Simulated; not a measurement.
# PaNa3F8, r2SCAN with spin-orbit coupling: a self-consistent calculation at fixed positions

Program: an electronic-structure code (development build), plane waves with its own PAW datasets. The cell matches entry 1527191 of the Crystallography Open Database, at 0.979 times its volume per atom.

## Input

Lengths are in Å, energies in eV and positions fractional. Keys for the starting density, mixing and convergence are left out.

```yaml
crystal:
  lattice:
    - [0.0, 5.454412, 0.0]
    - [5.454412, 0.0, 0.0]
    - [2.727206, 2.727206, -5.446468]
  atoms:
    - { symbol: Pa, position: [0.0, 0.0, 0.0] }
    - { symbol: Na, position: [0.75, 0.25, 0.5] }
    - { symbol: Na, position: [0.25, 0.75, 0.5] }
    - { symbol: F, position: [0.3489, 0.3489, 0.7748] }
    - { symbol: F, position: [0.3489, 0.8763, 0.7748] }
    - { symbol: F, position: [0.8763, 0.8763, 0.7748] }
    - { symbol: F, position: [0.8763, 0.3489, 0.7748] }
    - { symbol: F, position: [0.6511, 0.1237, 0.2252] }
    - { symbol: F, position: [0.6511, 0.6511, 0.2252] }
    - { symbol: F, position: [0.1237, 0.6511, 0.2252] }
    - { symbol: F, position: [0.1237, 0.1237, 0.2252] }
    - { symbol: Na, position: [0.5, 0.5, 0.0] }
kpoints:
  mp_grid: { grid: [4, 4, 4], shift: [0.0, 0.0, 0.0] }
magnetization:
  noncollinear: true
  spin_orbit: true
scf:
  occupations: { method: methfessel_paxton, width: 0.0121 }
hamiltonian:
  pseudopotentials: { kind: paw_fr }
  xc: r2scan
basis:
  ecutwfc: 500
```

## Result

- Free energy: -24590.6239 eV per cell, -2049.2187 eV per atom (its zero depends on the PAW datasets)
- Energy extrapolated to zero smearing: -24590.6239 eV per cell
- Valence electrons: 96
- k-points at the start of the run: 13
- Spin: spinor wavefunctions, with every site's spin moment under 0.01 μB

Electrons near each atom are the smooth valence density's integral over a sphere (radii in Å: Pa 1.40, Na 1.40, F 0.96). The spheres may overlap, only waves up to 11 Å⁻¹ are summed, and the values aren't ionic charges.

| Atom | Electrons |
|---|---|
| Pa 1 | 9.75 |
| Na 2 | 8.27 |
| Na 3 | 8.27 |
| F 4 | 6.76 |
| F 5 | 6.76 |
| F 6 | 6.76 |
| F 7 | 6.76 |
| F 8 | 6.76 |
| F 9 | 6.76 |
| F 10 | 6.76 |
| F 11 | 6.76 |
| Na 12 | 8.36 |

Long-wave Fourier components of the smooth valence density, as its integral over the cell times exp(-iG·r), in electrons:

| h k l | d, Å | Re | Im |
|---|---|---|---|
| 0 0 1 | 5.447 | 9.18 | 0.00 |
| 0 1 0 | 4.877 | 3.82 | 0.00 |
| 0 1 1 | 4.877 | 3.82 | 0.00 |
| 1 0 0 | 4.877 | 3.82 | 0.00 |
| 1 0 1 | 4.877 | 3.82 | 0.00 |
| 1 1 1 | 3.857 | -0.40 | 0.00 |
| 1 -1 0 | 3.857 | -0.40 | 0.00 |
| 1 1 0 | 3.148 | 25.5 | 0.00 |
| 1 1 2 | 3.148 | 25.5 | 0.00 |
| 1 -1 1 | 3.148 | 25.5 | 0.00 |
| 1 -1 -1 | 3.148 | 25.5 | 0.00 |
| 0 1 2 | 3.022 | -4.05 | 0.00 |
| 0 1 -1 | 3.022 | -4.05 | 0.00 |
| 1 0 2 | 3.022 | -4.05 | 0.00 |

This state isn't known to be the ground state.
